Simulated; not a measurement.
# SiCs2I6, r2SCANh: a self-consistent calculation at fixed positions

Program: an electronic-structure code (development build), plane waves with its own PAW datasets. The cell is a known structure type with other elements put in, then strained and with its atoms displaced. It was generated, and needn't be a real material.

## Input

Lengths are in Å, energies in eV and positions fractional. Keys for the starting density, mixing and convergence are left out.

```yaml
crystal:
  lattice:
    - [-0.006197, 5.667272, 5.71044]
    - [5.819583, -0.114353, 5.818597]
    - [5.641489, 5.597334, 0.063741]
  atoms:
    - { symbol: Si, position: [0.017463, 0.045344, 0.983211] }
    - { symbol: Cs, position: [0.241024, 0.280351, 0.25628] }
    - { symbol: Cs, position: [0.756512, 0.724721, 0.76576] }
    - { symbol: I, position: [0.772829, 0.244081, 0.255359] }
    - { symbol: I, position: [0.244446, 0.760484, 0.22223] }
    - { symbol: I, position: [0.267522, 0.761883, 0.769298] }
    - { symbol: I, position: [0.706176, 0.330203, 0.718586] }
    - { symbol: I, position: [0.267401, 0.242182, 0.773541] }
    - { symbol: I, position: [0.754637, 0.710179, 0.257458] }
kpoints:
  mp_grid: { grid: [2, 2, 2], shift: [0, 0, 0] }
magnetization:
  spin_polarized: false
scf:
  occupations: { method: fermi_dirac }
hamiltonian:
  pseudopotentials: { kind: paw }
  xc: r2scanh
basis:
  ecutwfc: 500
```

## Result

The hybrid ran on the mesh above. Its free energy and density were then corrected to a 3×3×3 mesh, by adding the change that an r2SCAN run showed between the two meshes.

- Free energy: -57186.4439 eV per cell, -6354.0493 eV per atom (its zero depends on the PAW datasets)
- Valence electrons: 124
- k-points at the start of the run: 8
- Spin: not polarised

Electrons near each atom are the smooth valence density's integral over a sphere (radii in Å: Si 1.40, Cs 1.40, I 1.40). The spheres may overlap, only waves up to 11 Å⁻¹ are summed, and the values aren't ionic charges.

| Atom | Electrons |
|---|---|
| Si 1 | 2.87 |
| Cs 2 | 6.68 |
| Cs 3 | 6.68 |
| I 4 | 15.07 |
| I 5 | 15.11 |
| I 6 | 15.07 |
| I 7 | 15.04 |
| I 8 | 15.11 |
| I 9 | 15.06 |

Long-wave Fourier components of the smooth valence density, as its integral over the cell times exp(-iG·r), in electrons:

| h k l | d, Å | Re | Im |
|---|---|---|---|
| 0 1 0 | 6.757 | -7.19 | 0.78 |
| 1 0 0 | 6.590 | -0.67 | -0.80 |
| 1 1 1 | 6.579 | 3.46 | -1.09 |
| 0 0 1 | 6.483 | 5.78 | -0.14 |
| 1 1 0 | 5.731 | 18.4 | -11.2 |
| 0 1 1 | 5.729 | 18.2 | 2.06 |
| 1 0 1 | 5.687 | 19.6 | -19.4 |
| 1 2 1 | 4.114 | -14.2 | -4.56 |
| 1 -1 0 | 4.103 | -11.0 | -12.3 |
| 0 1 -1 | 4.051 | -10.4 | 6.17 |
| 2 1 1 | 4.022 | -14.4 | -13.0 |
| 1 0 -1 | 3.993 | -14.1 | 0.13 |
| 1 1 2 | 3.973 | -12.8 | -3.01 |
| 0 2 1 | 3.515 | -14.2 | 1.97 |

This state isn't known to be the ground state.
